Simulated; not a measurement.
# Tb2Ga2Sb4, r2SCAN: a self-consistent calculation at fixed positions

Program: an electronic-structure code (development build), plane waves with its own PAW datasets. The cell is a known structure type with other elements put in, at an estimated volume. It was generated, and needn't be a real material.

## Input

Lengths are in Å, energies in eV and positions fractional. Keys for the starting density, mixing and convergence are left out.

```yaml
crystal:
  lattice:
    - [4.27653, 0.0, 0.0]
    - [2.138265, -10.964025, 0.0]
    - [0.0, 0.0, -4.299557]
  atoms:
    - { symbol: Tb, position: [0.13863, 0.72274, 0.75] }
    - { symbol: Tb, position: [0.86137, 0.27726, 0.25] }
    - { symbol: Ga, position: [0.1538, 0.0, 0.0] }
    - { symbol: Ga, position: [0.8462, 0.0, 0.5] }
    - { symbol: Sb, position: [0.40698, 0.18604, 0.75] }
    - { symbol: Sb, position: [0.59302, 0.81396, 0.25] }
    - { symbol: Sb, position: [0.75016, 0.49968, 0.75] }
    - { symbol: Sb, position: [0.24984, 0.50032, 0.25] }
kpoints:
  mp_grid: { grid: [4, 2, 4], shift: [0.5, 0.5, 0.5] }
magnetization:
  spin_polarized: false
scf:
  occupations: { method: fermi_dirac, width: 0.061 }
hamiltonian:
  pseudopotentials: { kind: paw }
  xc: r2scan
basis:
  ecutwfc: 500
```

## Result

- Free energy: -53485.0878 eV per cell, -6685.6360 eV per atom (its zero depends on the PAW datasets)
- Energy extrapolated to zero smearing: -53485.0487 eV per cell
- Valence electrons: 124
- k-points at the start of the run: 8
- Spin: not polarised

Electrons near each atom are the smooth valence density's integral over a sphere (radii in Å: Tb 1.40, Ga 1.40, Sb 1.40). The spheres may overlap, only waves up to 11 Å⁻¹ are summed, and the values aren't ionic charges.

| Atom | Electrons |
|---|---|
| Tb 1 | 16.77 |
| Tb 2 | 16.77 |
| Ga 3 | 12.08 |
| Ga 4 | 12.08 |
| Sb 5 | 13.23 |
| Sb 6 | 13.23 |
| Sb 7 | 13.15 |
| Sb 8 | 13.15 |

Long-wave Fourier components of the smooth valence density, as its integral over the cell times exp(-iG·r), in electrons:

| h k l | d, Å | Re | Im |
|---|---|---|---|
| 0 1 0 | 10.964 | 1.58 | 0.00 |
| 0 2 0 | 5.482 | 0.48 | 0.00 |
| 1 0 0 | 4.197 | 11.7 | 0.00 |
| 1 1 0 | 4.197 | 11.7 | 0.00 |
| 0 1 1 | 4.003 | -7.27 | 0.01 |
| 0 1 -1 | 4.003 | 7.27 | 0.01 |
| 1 2 0 | 3.691 | -7.73 | 0.00 |
| 1 -1 0 | 3.691 | -7.71 | 0.00 |
| 0 3 0 | 3.655 | -6.63 | 0.00 |
| 0 2 1 | 3.383 | 22.4 | 0.00 |
| 0 2 -1 | 3.383 | -22.4 | 0.00 |
| 1 3 0 | 3.062 | 20.2 | 0.00 |
| 1 -2 0 | 3.062 | 20.2 | 0.00 |
| 1 0 1 | 3.003 | 9.63 | -14.8 |

This state isn't known to be the ground state.
